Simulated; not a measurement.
# Ni2O2CaP2, r2SCAN: a self-consistent calculation at fixed positions

Program: an electronic-structure code (development build), plane waves with its own PAW datasets. The cell is a known structure type with other elements put in, at an estimated volume. It was generated, and needn't be a real material.

## Input

Lengths are in Å, energies in eV and positions fractional. Keys for the starting density, mixing and convergence are left out.

```yaml
crystal:
  lattice:
    - [2.54571032, 4.40929799, 0.0]
    - [-2.54571032, 4.40929799, 0.0]
    - [0.0, 0.0, 7.53884035]
  atoms:
    - { symbol: Ni, position: [0.6667, 0.6666, 0.7] }
    - { symbol: Ni, position: [0.3333, 0.3334, 0.3] }
    - { symbol: O, position: [0.6667, 0.6666, 0.45] }
    - { symbol: O, position: [0.3333, 0.3334, 0.55] }
    - { symbol: Ca, position: [0.0, 0.0, 0.0] }
    - { symbol: P, position: [0.6667, 0.6666, 0.25] }
    - { symbol: P, position: [0.3333, 0.3334, 0.75] }
kpoints:
  mp_grid: { grid: [4, 4, 3], shift: [0.0, 0.0, 0.5] }
magnetization:
  spin_polarized: false
scf:
  occupations: { method: cold, width: 0.0146 }
  lower_state_search: "off"
hamiltonian:
  pseudopotentials: { kind: paw }
  xc: r2scan
basis:
  ecutwfc: 500
```

## Result

- Free energy: -16162.7938 eV per cell, -2308.9705 eV per atom (its zero depends on the PAW datasets)
- Energy extrapolated to zero smearing: -16162.7936 eV per cell
- Valence electrons: 68
- k-points at the start of the run: 17
- Spin: not polarised

Electrons near each atom are the smooth valence density's integral over a sphere (radii in Å: Ni 1.38, O 0.95, Ca 1.40, P 1.39). The spheres may overlap, only waves up to 11 Å⁻¹ are summed, and the values aren't ionic charges.

| Atom | Electrons |
|---|---|
| Ni 1 | 17.23 |
| Ni 2 | 17.23 |
| O 3 | 5.89 |
| O 4 | 5.89 |
| Ca 5 | 8.19 |
| P 6 | 5.55 |
| P 7 | 5.55 |

Long-wave Fourier components of the smooth valence density, as its integral over the cell times exp(-iG·r), in electrons:

| h k l | d, Å | Re | Im |
|---|---|---|---|
| 0 0 1 | 7.539 | -12.8 | 0.00 |
| 0 1 0 | 4.409 | -16.8 | 0.00 |
| 1 0 0 | 4.409 | -16.8 | 0.00 |
| 1 1 0 | 4.409 | -16.8 | 0.00 |
| 0 1 1 | 3.806 | -1.77 | 0.00 |
| 0 1 -1 | 3.806 | 33.4 | 0.00 |
| 1 0 1 | 3.806 | -1.78 | 0.00 |
| 1 0 -1 | 3.806 | 33.3 | 0.00 |
| 1 1 1 | 3.806 | 33.3 | 0.00 |
| 1 1 -1 | 3.806 | -1.78 | 0.00 |
| 0 0 2 | 3.769 | -14.6 | 0.00 |
| 0 1 2 | 2.865 | 23.3 | 0.00 |
| 0 1 -2 | 2.865 | 4.98 | 0.00 |
| 1 0 2 | 2.865 | 23.3 | 0.00 |

This state isn't known to be the ground state.
